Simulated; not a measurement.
# H8Ba4, a composed functional: a self-consistent calculation at fixed positions

Program: an electronic-structure code (development build), plane waves with its own PAW datasets. The cell matches entry 8103886 of the Crystallography Open Database, at 1.038 times its volume per atom.

## Input

Lengths are in Å, energies in eV and positions fractional. Keys for the starting density, mixing and convergence are left out.

```yaml
crystal:
  lattice:
    - [6.877503, 0.0, 0.0]
    - [0.0, 4.22047, 0.0]
    - [0.0, 0.0, 7.956922]
  atoms:
    - { symbol: H, position: [0.043, 0.25, 0.174] }
    - { symbol: H, position: [0.457, 0.75, 0.674] }
    - { symbol: H, position: [0.543, 0.25, 0.326] }
    - { symbol: H, position: [0.957, 0.75, 0.826] }
    - { symbol: Ba, position: [0.26029, 0.25, 0.88863] }
    - { symbol: Ba, position: [0.23971, 0.75, 0.38863] }
    - { symbol: Ba, position: [0.76029, 0.25, 0.61137] }
    - { symbol: Ba, position: [0.73971, 0.75, 0.11137] }
    - { symbol: H, position: [0.646, 0.25, 0.9135] }
    - { symbol: H, position: [0.854, 0.75, 0.4135] }
    - { symbol: H, position: [0.146, 0.25, 0.5865] }
    - { symbol: H, position: [0.354, 0.75, 0.0865] }
kpoints:
  mp_grid: { grid: [3, 4, 3], shift: [0.5, 0.5, 0.5] }
magnetization:
  spin_polarized: false
scf:
  occupations: { method: fermi_dirac }
  lower_state_search: "off"
hamiltonian:
  pseudopotentials: { kind: paw }
  xc: { exchange: r2scan, correlation: pbe }
basis:
  ecutwfc: 500
```

## Result

- Free energy: -23991.7176 eV per cell, -1999.3098 eV per atom (its zero depends on the PAW datasets)
- Energy extrapolated to zero smearing: -23991.7176 eV per cell
- Valence electrons: 48
- k-points at the start of the run: 8
- Spin: not polarised

Electrons near each atom are the smooth valence density's integral over a sphere (radii in Å: H 0.66, Ba 1.40). The spheres may overlap, only waves up to 11 Å⁻¹ are summed, and the values aren't ionic charges.

| Atom | Electrons |
|---|---|
| H 1 | 0.61 |
| H 2 | 0.61 |
| H 3 | 0.61 |
| H 4 | 0.61 |
| Ba 5 | 7.33 |
| Ba 6 | 7.33 |
| Ba 7 | 7.33 |
| Ba 8 | 7.33 |
| H 9 | 0.66 |
| H 10 | 0.66 |
| H 11 | 0.66 |
| H 12 | 0.66 |

Long-wave Fourier components of the smooth valence density, as its integral over the cell times exp(-iG·r), in electrons:

| h k l | d, Å | Re | Im |
|---|---|---|---|
| 1 0 1 | 5.203 | -1.69 | 0.00 |
| 1 0 -1 | 5.203 | -1.69 | 0.00 |
| 0 0 2 | 3.978 | 3.13 | 0.00 |
| 0 1 1 | 3.728 | 10.9 | 0.00 |
| 0 1 -1 | 3.728 | -10.9 | 0.00 |
| 1 0 2 | 3.444 | 13.4 | 0.00 |
| 1 0 -2 | 3.444 | -13.4 | 0.00 |
| 2 0 0 | 3.439 | -14.8 | 0.00 |
| 1 1 1 | 3.278 | -10.1 | 0.00 |
| 1 1 -1 | 3.278 | -10.1 | 0.00 |
| 1 -1 1 | 3.278 | 10.1 | 0.00 |
| 1 -1 -1 | 3.278 | 10.1 | 0.00 |
| 2 0 1 | 3.157 | -1.01 | 0.00 |
| 2 0 -1 | 3.157 | 1.01 | 0.00 |

This state isn't known to be the ground state.
